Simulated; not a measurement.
# Ce2Si2Os2, HSE06: a self-consistent calculation at fixed positions

Program: an electronic-structure code (development build), plane waves with its own PAW datasets. The cell is strained, with displaced atoms. It was generated, and needn't be a real material.

## Input

Lengths are in Å, energies in eV and positions fractional. Keys for the starting density, mixing and convergence are left out.

```yaml
crystal:
  lattice:
    - [4.214418, 0.002642, 0.00601]
    - [0.002642, 4.215536, -0.002894]
    - [0.010033, -0.004831, 7.030001]
  atoms:
    - { symbol: Ce, position: [0.243978, 0.227456, 0.68109] }
    - { symbol: Ce, position: [0.739839, 0.751616, 0.324308] }
    - { symbol: Si, position: [0.252985, 0.247321, 0.181855] }
    - { symbol: Si, position: [0.748784, 0.743996, 0.82559] }
    - { symbol: Os, position: [0.749282, 0.273144, 0.995972] }
    - { symbol: Os, position: [0.236026, 0.759881, 0.002779] }
kpoints:
  mp_grid: { grid: [3, 3, 2], shift: [0, 0, 0] }
magnetization:
  spin_polarized: false
scf:
  occupations: { method: fermi_dirac }
hamiltonian:
  pseudopotentials: { kind: paw }
  xc: hse06
basis:
  ecutwfc: 420
```

## Result

The hybrid ran on the mesh above. Its free energy and density were then corrected to a 4×4×3 mesh, by adding the change that a PBE run showed between the two meshes.

- Free energy: -37205.1264 eV per cell, -6200.8544 eV per atom (its zero depends on the PAW datasets)
- Valence electrons: 64
- k-points at the start of the run: 10
- Spin: not polarised

Electrons near each atom are the smooth valence density's integral over a sphere (radii in Å: Ce 1.40, Si 1.40, Os 1.40). The spheres may overlap, only waves up to 11 Å⁻¹ are summed, and the values aren't ionic charges.

| Atom | Electrons |
|---|---|
| Ce 1 | 9.26 |
| Ce 2 | 9.25 |
| Si 3 | 3.79 |
| Si 4 | 3.92 |
| Os 5 | 15.11 |
| Os 6 | 15.10 |

Long-wave Fourier components of the smooth valence density, as its integral over the cell times exp(-iG·r), in electrons:

| h k l | d, Å | Re | Im |
|---|---|---|---|
| 0 0 1 | 7.030 | 23.1 | 0.20 |
| 0 1 0 | 4.215 | 0.04 | 0.17 |
| 1 0 0 | 4.214 | 0.76 | 0.04 |
| 1 0 1 | 3.619 | 8.14 | 0.49 |
| 0 1 -1 | 3.618 | -9.37 | -0.62 |
| 0 1 1 | 3.613 | 6.76 | 0.54 |
| 1 0 -1 | 3.610 | -6.19 | -0.61 |
| 0 0 2 | 3.515 | 11.6 | 0.52 |
| 1 1 0 | 2.982 | 7.24 | -2.13 |
| 1 -1 0 | 2.979 | -7.09 | -2.97 |
| 1 1 1 | 2.747 | 19.4 | -0.57 |
| 1 -1 1 | 2.745 | -18.3 | -2.55 |
| 1 1 -1 | 2.744 | 18.4 | -0.72 |
| 1 -1 -1 | 2.740 | -19.4 | -2.47 |

This state isn't known to be the ground state.
